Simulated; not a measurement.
# Ti2Sb2, PBE with spin-orbit coupling: a self-consistent calculation at fixed positions

Program: an electronic-structure code (development build), plane waves with its own PAW datasets. The cell matches entry 1531830 of the Crystallography Open Database, at 1.025 times its volume per atom.

## Input

Lengths are in Å, energies in eV and positions fractional. Keys for the starting density, mixing and convergence are left out.

```yaml
crystal:
  lattice:
    - [4.13747978, 0.0, 0.0]
    - [-2.06873989, 3.58316054, 0.0]
    - [0.0, 0.0, 6.3359413]
  atoms:
    - { symbol: Ti, position: [0.0, 0.0, 0.0], spin: 1, spin_axis: [0.0, 0.0, 1.0] }
    - { symbol: Ti, position: [0.0, 0.0, 0.5], spin: 1, spin_axis: [0.0, 0.0, 1.0] }
    - { symbol: Sb, position: [0.3333, 0.6667, 0.25] }
    - { symbol: Sb, position: [0.6666, 0.3333, 0.75] }
kpoints:
  mp_grid: { grid: [5, 5, 3], shift: [0.0, 0.0, 0.5] }
magnetization:
  noncollinear: true
  spin_orbit: true
scf:
  occupations: { method: fermi_dirac }
hamiltonian:
  pseudopotentials: { kind: paw_fr }
  xc: pbe
basis:
  ecutwfc: 420
```

## Result

- Free energy: -17975.1278 eV per cell, -4493.7820 eV per atom (its zero depends on the PAW datasets)
- Energy extrapolated to zero smearing: -17975.0625 eV per cell
- Valence electrons: 54
- k-points at the start of the run: 30
- Spin: spinor wavefunctions, with every site's spin moment under 0.01 μB

Electrons near each atom are the smooth valence density's integral over a sphere (radii in Å: Ti 1.40, Sb 1.40). The spheres may overlap, only waves up to 11 Å⁻¹ are summed, and the values aren't ionic charges.

| Atom | Electrons |
|---|---|
| Ti 1 | 10.74 |
| Ti 2 | 10.74 |
| Sb 3 | 13.26 |
| Sb 4 | 13.26 |

Long-wave Fourier components of the smooth valence density, as its integral over the cell times exp(-iG·r), in electrons:

| h k l | d, Å | Re | Im |
|---|---|---|---|
| 1 0 0 | 3.583 | 6.34 | 0.00 |
| 1 -1 0 | 3.583 | 6.34 | 0.00 |
| 0 1 0 | 3.583 | 6.34 | 0.00 |
| 0 0 2 | 3.168 | -3.69 | 0.00 |
| 1 0 1 | 3.119 | -15.9 | -0.01 |
| 1 0 -1 | 3.119 | 15.9 | 0.01 |
| 1 -1 1 | 3.119 | 15.9 | 0.01 |
| 1 -1 -1 | 3.119 | -15.9 | -0.01 |
| 0 1 1 | 3.119 | 15.9 | 0.00 |
| 0 1 -1 | 3.119 | -15.9 | 0.00 |
| 1 0 2 | 2.373 | 18.7 | 0.00 |
| 1 0 -2 | 2.373 | 18.7 | 0.00 |
| 1 -1 2 | 2.373 | 18.7 | 0.00 |
| 1 -1 -2 | 2.373 | 18.7 | 0.00 |

This state isn't known to be the ground state.
